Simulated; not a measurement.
# Mn4Ge2O8, PBE +U: a self-consistent calculation at fixed positions

Program: an electronic-structure code (development build), plane waves with its own PAW datasets. The cell matches entry 9000262 of the Crystallography Open Database, at 1.018 times its volume per atom.

## Input

Lengths are in Å, energies in eV and positions fractional. Keys for the starting density, mixing and convergence are left out.

```yaml
crystal:
  lattice:
    - [5.29334819, 0.0, 0.0]
    - [0.0, 9.32924955, 0.0]
    - [0.0, 0.0, 2.97159836]
  atoms:
    - { symbol: Mn, position: [0.0622, 0.3222, 0.5] }
    - { symbol: Mn, position: [0.9378, 0.6778, 0.5] }
    - { symbol: Mn, position: [0.5622, 0.1778, 0.5] }
    - { symbol: Mn, position: [0.4378, 0.8222, 0.5] }
    - { symbol: Ge, position: [0.0, 0.0, 0.0] }
    - { symbol: Ge, position: [0.5, 0.5, 0.0] }
    - { symbol: O, position: [0.2295, 0.0433, 0.5] }
    - { symbol: O, position: [0.7705, 0.9567, 0.5] }
    - { symbol: O, position: [0.7295, 0.4567, 0.5] }
    - { symbol: O, position: [0.2705, 0.5433, 0.5] }
    - { symbol: O, position: [0.3722, 0.3141, 0.0] }
    - { symbol: O, position: [0.6278, 0.6859, 0.0] }
    - { symbol: O, position: [0.8722, 0.1859, 0.0] }
    - { symbol: O, position: [0.1278, 0.8141, 0.0] }
kpoints:
  mp_grid: { grid: [4, 2, 6], shift: [0.0, 0.0, 0.0] }
magnetization:
  spin_polarized: true
scf:
  occupations: { method: methfessel_paxton, width: 0.0328 }
hamiltonian:
  pseudopotentials: { kind: paw }
  xc: pbe
  hubbard:
    projectors: all-electron-ortho-atomic
    sites: [{ species: Mn, l: d, u_eff: 2.19 }]
basis:
  ecutwfc: 420
```

## Result

- Free energy: -28723.4603 eV per cell, -2051.6757 eV per atom (its zero depends on the PAW datasets)
- Energy extrapolated to zero smearing: -28723.4603 eV per cell
- Valence electrons: 136
- k-points at the start of the run: 28 (the crystal's symmetry wasn't imposed)
- Spin: collinear
- Total spin moment of the cell: about 0.0 μB

Electrons near each atom are the smooth valence density's integral over a sphere (radii in Å: Mn 1.40, Ge 1.40, O 0.95). The spheres may overlap, only waves up to 11 Å⁻¹ are summed, and the values aren't ionic charges. The spin moments are the program's own, from other spheres that don't overlap.

| Atom | Electrons | Spin moment, μB |
|---|---|---|
| Mn 1 | 14.14 | -4.14 |
| Mn 2 | 14.14 | -4.14 |
| Mn 3 | 14.14 | 4.14 |
| Mn 4 | 14.14 | 4.14 |
| Ge 5 | 14.27 | 0.00 |
| Ge 6 | 14.27 | 0.00 |
| O 7 | 5.74 | 0.04 |
| O 8 | 5.74 | 0.04 |
| O 9 | 5.74 | -0.04 |
| O 10 | 5.74 | -0.04 |
| O 11 | 5.75 | 0.00 |
| O 12 | 5.75 | 0.00 |
| O 13 | 5.75 | 0.00 |
| O 14 | 5.75 | 0.00 |

Long-wave Fourier components of the smooth valence density, as the integral over the cell of the density times exp(-iG·r), in electrons:

| h k l | d, Å | Re | Im |
|---|---|---|---|
| 0 2 0 | 4.665 | -4.40 | 0.00 |
| 1 1 0 | 4.604 | 11.3 | 0.00 |
| 1 -1 0 | 4.604 | 11.3 | 0.00 |
| 1 2 0 | 3.500 | 13.6 | 0.00 |
| 1 -2 0 | 3.500 | -13.6 | 0.00 |
| 0 0 1 | 2.972 | -22.3 | 0.00 |
| 1 3 0 | 2.681 | 43.3 | 0.00 |
| 1 -3 0 | 2.681 | 43.3 | 0.00 |
| 2 0 0 | 2.647 | 28.2 | 0.00 |
| 2 1 0 | 2.546 | -9.99 | 0.00 |
| 2 -1 0 | 2.546 | 9.99 | 0.00 |
| 0 2 1 | 2.506 | 15.4 | 0.00 |
| 0 2 -1 | 2.506 | 15.4 | 0.00 |
| 1 1 1 | 2.497 | 34.4 | 0.00 |

This state isn't known to be the ground state.
